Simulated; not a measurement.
# ZnGa8N9, PBE: a self-consistent calculation at fixed positions

Program: an electronic-structure code (development build), plane waves with its own PAW datasets. The cell is a slab in vacuum. It was generated, and needn't be a real material.

## Input

Lengths are in Å, energies in eV and positions fractional. Keys for the starting density, mixing and convergence are left out.

```yaml
crystal:
  lattice:
    - [9.82934559, 0.0, 0.0]
    - [-4.91467279, 8.51246298, 0.0]
    - [0.0, 0.0, 12.0]
  atoms:
    - { symbol: Zn, position: [0.0, 0.0, 0.5] }
    - { symbol: Ga, position: [0.0, 0.333333333, 0.5] }
    - { symbol: Ga, position: [0.0, 0.666666667, 0.5] }
    - { symbol: Ga, position: [0.333333333, 0.0, 0.5] }
    - { symbol: Ga, position: [0.333333333, 0.333333333, 0.5] }
    - { symbol: Ga, position: [0.333333333, 0.666666667, 0.5] }
    - { symbol: Ga, position: [0.666666667, 0.0, 0.5] }
    - { symbol: Ga, position: [0.666666667, 0.333333333, 0.5] }
    - { symbol: Ga, position: [0.666666667, 0.666666667, 0.5] }
    - { symbol: "N", position: [0.116310187, 0.232620373, 0.5], spin: 0.3333 }
    - { symbol: "N", position: [0.111111111, 0.555555556, 0.5] }
    - { symbol: "N", position: [0.116310187, 0.883689813, 0.5], spin: 0.3333 }
    - { symbol: "N", position: [0.444444444, 0.222222222, 0.5] }
    - { symbol: "N", position: [0.444444444, 0.555555556, 0.5] }
    - { symbol: "N", position: [0.444444444, 0.888888889, 0.5] }
    - { symbol: "N", position: [0.777777778, 0.222222222, 0.5] }
    - { symbol: "N", position: [0.777777778, 0.555555556, 0.5] }
    - { symbol: "N", position: [0.767379627, 0.883689813, 0.5], spin: 0.3333 }
kpoints:
  mp_grid: { grid: [2, 2, 1], shift: [0.0, 0.0, 0.0] }
magnetization:
  spin_polarized: true
scf:
  occupations: { method: fermi_dirac, width: 0.0121 }
hamiltonian:
  pseudopotentials: { kind: paw }
  xc: pbe
basis:
  ecutwfc: 420
```

## Result

- Free energy: -37038.1736 eV per cell, -2057.6763 eV per atom (its zero depends on the PAW datasets)
- Energy extrapolated to zero smearing: -37038.1686 eV per cell
- Valence electrons: 161
- k-points at the start of the run: 2
- Spin: collinear
- Total spin moment of the cell: about 1.0 μB

Electrons near each atom are the smooth valence density's integral over a sphere (radii in Å: Zn 1.40, Ga 1.40, N 1.02). The spheres may overlap, only waves up to 11 Å⁻¹ are summed, and the values aren't ionic charges. The spin moments are the program's own, from other spheres that don't overlap.

| Atom | Electrons | Spin moment, μB |
|---|---|---|
| Zn 1 | 11.64 | 0.03 |
| Ga 2 | 12.79 | 0.00 |
| Ga 3 | 12.79 | 0.00 |
| Ga 4 | 12.79 | 0.00 |
| Ga 5 | 12.79 | 0.00 |
| Ga 6 | 12.70 | 0.00 |
| Ga 7 | 12.79 | 0.00 |
| Ga 8 | 12.71 | 0.00 |
| Ga 9 | 12.79 | 0.00 |
| N 10 | 4.90 | 0.14 |
| N 11 | 4.92 | 0.06 |
| N 12 | 4.90 | 0.14 |
| N 13 | 4.92 | 0.04 |
| N 14 | 4.92 | 0.06 |
| N 15 | 4.92 | 0.06 |
| N 16 | 4.92 | 0.04 |
| N 17 | 4.92 | 0.04 |
| N 18 | 4.90 | 0.14 |

Long-wave Fourier components of the smooth valence density, as its integral over the cell times exp(-iG·r), in electrons:

| h k l | d, Å | Re | Im |
|---|---|---|---|
| 0 0 1 | 12.000 | -157 | 0.00 |
| 0 1 0 | 8.512 | -1.36 | 0.22 |
| 1 -1 0 | 8.512 | -1.36 | 0.22 |
| 1 0 0 | 8.512 | -1.36 | -0.22 |
| 0 1 1 | 6.943 | 1.32 | -0.21 |
| 0 1 -1 | 6.943 | 1.32 | -0.21 |
| 1 -1 1 | 6.943 | 1.32 | -0.21 |
| 1 -1 -1 | 6.943 | 1.32 | -0.21 |
| 1 0 1 | 6.943 | 1.32 | 0.21 |
| 1 0 -1 | 6.943 | 1.32 | 0.21 |
| 0 0 2 | 6.000 | 145 | 0.00 |
| 1 1 0 | 4.915 | -1.46 | 0.00 |
| 1 -2 0 | 4.915 | -1.46 | 0.00 |
| 2 -1 0 | 4.915 | -1.46 | 0.00 |

This state isn't known to be the ground state.
